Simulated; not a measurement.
# Os4Y2, r2SCAN: a self-consistent calculation at fixed positions

Program: an electronic-structure code (development build), plane waves with its own PAW datasets. The cell is a known structure type with other elements put in, then strained and with its atoms displaced. It was generated, and needn't be a real material.

## Input

Lengths are in Å, energies in eV and positions fractional. Keys for the starting density, mixing and convergence are left out.

```yaml
crystal:
  lattice:
    - [0.003897, 3.792345, 3.81118]
    - [3.821418, 0.007858, 3.807219]
    - [3.828012, 3.794978, 0.001264]
  atoms:
    - { symbol: Os, position: [0.661597, 0.632276, 0.606962] }
    - { symbol: Os, position: [0.12648, 0.615475, 0.644944] }
    - { symbol: Os, position: [0.628737, 0.641208, 0.12701] }
    - { symbol: Os, position: [0.618949, 0.121429, 0.63629] }
    - { symbol: "Y", position: [0.024178, 0.975448, 0.990108] }
    - { symbol: "Y", position: [0.261373, 0.239342, 0.24447] }
kpoints:
  mp_grid: { grid: [4, 4, 4], shift: [0.5, 0.5, 0.0] }
magnetization:
  spin_polarized: false
scf:
  occupations: { method: cold, width: 0.0846 }
  lower_state_search: "off"
hamiltonian:
  pseudopotentials: { kind: paw }
  xc: r2scan
basis:
  ecutwfc: 500
```

## Result

- Free energy: -53311.4426 eV per cell, -8885.2404 eV per atom (its zero depends on the PAW datasets)
- Energy extrapolated to zero smearing: -53311.4425 eV per cell
- Valence electrons: 86
- k-points at the start of the run: 32
- Spin: not polarised

Electrons near each atom are the smooth valence density's integral over a sphere (radii in Å: Os 1.40, Y 1.40). The spheres may overlap, only waves up to 11 Å⁻¹ are summed, and the values aren't ionic charges.

| Atom | Electrons |
|---|---|
| Os 1 | 14.98 |
| Os 2 | 14.99 |
| Os 3 | 14.98 |
| Os 4 | 14.97 |
| Y 5 | 8.98 |
| Y 6 | 8.97 |

Long-wave Fourier components of the smooth valence density, as the integral over the cell of the density times exp(-iG·r), in electrons:

| h k l | d, Å | Re | Im |
|---|---|---|---|
| 1 1 1 | 4.401 | -10.5 | -8.70 |
| 0 0 1 | 4.399 | -8.71 | 10.6 |
| 1 0 0 | 4.395 | -8.35 | 10.1 |
| 0 1 0 | 4.389 | -8.27 | 11.8 |
| 0 1 1 | 3.823 | 1.73 | 0.72 |
| 1 1 0 | 3.809 | -5.69 | 0.52 |
| 1 0 1 | 3.790 | 0.21 | -0.38 |
| 1 0 -1 | 2.699 | 8.43 | -4.17 |
| 1 2 1 | 2.697 | 8.85 | 1.01 |
| 1 1 2 | 2.695 | 8.87 | 0.26 |
| 2 1 1 | 2.688 | 9.48 | 2.13 |
| 1 -1 0 | 2.688 | 8.58 | -2.43 |
| 0 1 -1 | 2.684 | 8.77 | 0.74 |
| 0 1 2 | 2.304 | 12.1 | 13.6 |

This state isn't known to be the ground state.
